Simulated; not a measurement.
# BiHo, a composed functional: a self-consistent calculation at fixed positions

Program: an electronic-structure code (development build), plane waves with its own PAW datasets. The cell is a crystal's, with a point defect. It was generated, and needn't be a real material.

## Input

Lengths are in Å, energies in eV and positions fractional. Keys for the starting density, mixing and convergence are left out.

```yaml
crystal:
  lattice:
    - [-0.013043, 3.113555, 3.168731]
    - [3.108472, 0.004884, 3.150804]
    - [3.139221, 3.126376, -0.025865]
  atoms:
    - { symbol: Bi, position: [0.991914, 0.998393, 0.031129] }
    - { symbol: Ho, position: [0.495214, 0.546148, 0.46906] }
kpoints:
  mp_grid: { grid: [5, 5, 5], shift: [0.0, 0.5, 0.5] }
magnetization:
  spin_polarized: false
scf:
  occupations: { method: fermi_dirac }
  lower_state_search: "off"
hamiltonian:
  pseudopotentials: { kind: paw }
  xc: { exchange: rpbe, correlation: pbe }
basis:
  ecutwfc: 420
```

## Result

- Free energy: -23741.8895 eV per cell, -11870.9448 eV per atom (its zero depends on the PAW datasets)
- Energy extrapolated to zero smearing: -23741.5475 eV per cell
- Valence electrons: 36
- k-points at the start of the run: 63
- Spin: not polarised

Electrons near each atom are the smooth valence density's integral over a sphere (radii in Å: Bi 1.40, Ho 1.40). The spheres may overlap, only waves up to 11 Å⁻¹ are summed, and the values aren't ionic charges.

| Atom | Electrons |
|---|---|
| Bi 1 | 13.07 |
| Ho 2 | 18.94 |

Long-wave Fourier components of the smooth valence density, as its integral over the cell times exp(-iG·r), in electrons:

| h k l | d, Å | Re | Im |
|---|---|---|---|
| 0 0 1 | 3.652 | -5.55 | -4.83 |
| 1 0 0 | 3.632 | -5.66 | 0.03 |
| 1 1 1 | 3.613 | -5.71 | -0.29 |
| 0 1 0 | 3.605 | -5.02 | 4.44 |
| 1 1 0 | 3.172 | 22.0 | -3.10 |
| 0 1 1 | 3.130 | 22.0 | -2.86 |
| 1 0 1 | 3.118 | 21.7 | 1.90 |
| 1 0 -1 | 2.244 | 15.7 | -0.47 |
| 0 1 -1 | 2.226 | 14.5 | -3.89 |
| 2 1 1 | 2.221 | 15.8 | -0.81 |
| 1 1 2 | 2.215 | 15.4 | -0.31 |
| 1 2 1 | 2.213 | 15.0 | -4.33 |
| 1 -1 0 | 2.203 | 15.1 | 3.52 |
| 1 1 -1 | 1.917 | -4.26 | 4.97 |

This state isn't known to be the ground state.
